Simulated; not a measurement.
# Nb2O6Sr2, r2SCAN +U: a self-consistent calculation at fixed positions

Program: an electronic-structure code (development build), plane waves with its own PAW datasets. The cell is a known structure type with other elements put in, at an estimated volume. It was generated, and needn't be a real material.

## Input

Lengths are in Å, energies in eV and positions fractional. Keys for the starting density, mixing and convergence are left out.

```yaml
crystal:
  lattice:
    - [4.19938052, 0.0, 0.0]
    - [0.0, 4.19938052, 0.0]
    - [0.0, 0.0, 8.39876103]
  atoms:
    - { symbol: Nb, position: [0.0, 0.0, 0.0], spin: 1.0 }
    - { symbol: Nb, position: [0.0, 0.0, 0.5], spin: 1.0 }
    - { symbol: O, position: [0.5, 0.0, 0.0] }
    - { symbol: O, position: [0.5, 0.0, 0.5] }
    - { symbol: O, position: [0.0, 0.5, 0.0] }
    - { symbol: O, position: [0.0, 0.5, 0.5] }
    - { symbol: O, position: [0.0, 0.0, 0.25] }
    - { symbol: O, position: [0.0, 0.0, 0.75] }
    - { symbol: Sr, position: [0.5, 0.5, 0.25] }
    - { symbol: Sr, position: [0.5, 0.5, 0.75] }
kpoints:
  mp_grid: { grid: [4, 4, 2], shift: [0.5, 0.5, 0.5] }
magnetization:
  spin_polarized: true
scf:
  occupations: { method: fermi_dirac, width: 0.0197 }
hamiltonian:
  pseudopotentials: { kind: paw }
  xc: r2scan
  hubbard:
    projectors: all-electron-ortho-atomic
    sites: [{ species: Nb, l: d, u_eff: 3.33 }]
basis:
  ecutwfc: 500
```

## Result

- Free energy: -19656.6270 eV per cell, -1965.6627 eV per atom (its zero depends on the PAW datasets)
- Energy extrapolated to zero smearing: -19656.6270 eV per cell
- Valence electrons: 82
- k-points at the start of the run: 16 (the crystal's symmetry wasn't imposed)
- Spin: collinear
- Total spin moment of the cell: about 2.0 μB

Electrons near each atom are the smooth valence density's integral over a sphere (radii in Å: Nb 1.40, O 0.95, Sr 1.40). The spheres may overlap, only waves up to 11 Å⁻¹ are summed, and the values aren't ionic charges. The spin moments are the program's own, from other spheres that don't overlap.

| Atom | Electrons | Spin moment, μB |
|---|---|---|
| Nb 1 | 11.42 | 0.59 |
| Nb 2 | 11.42 | 0.59 |
| O 3 | 5.72 | -0.05 |
| O 4 | 5.72 | -0.05 |
| O 5 | 5.72 | -0.05 |
| O 6 | 5.72 | -0.05 |
| O 7 | 5.73 | -0.02 |
| O 8 | 5.73 | -0.02 |
| Sr 9 | 7.92 | 0.01 |
| Sr 10 | 7.92 | 0.01 |

Long-wave Fourier components of the smooth valence density, as its integral over the cell times exp(-iG·r), in electrons:

| h k l | d, Å | Re | Im |
|---|---|---|---|
| 0 1 0 | 4.199 | 15.6 | 0.00 |
| 1 0 0 | 4.199 | 15.6 | 0.00 |
| 0 0 2 | 4.199 | 15.6 | 0.00 |
| 1 1 0 | 2.969 | 13.1 | 0.00 |
| 1 -1 0 | 2.969 | 13.1 | 0.00 |
| 0 1 2 | 2.969 | 13.1 | 0.00 |
| 0 1 -2 | 2.969 | 13.1 | 0.00 |
| 1 0 2 | 2.969 | 13.1 | 0.00 |
| 1 0 -2 | 2.969 | 13.1 | 0.00 |
| 1 1 1 | 2.800 | 0.14 | 0.00 |
| 1 1 -1 | 2.800 | 0.14 | 0.00 |
| 1 -1 1 | 2.800 | -0.14 | 0.00 |
| 1 -1 -1 | 2.800 | -0.14 | 0.00 |
| 1 1 2 | 2.425 | -19.6 | 0.00 |

This state isn't known to be the ground state.
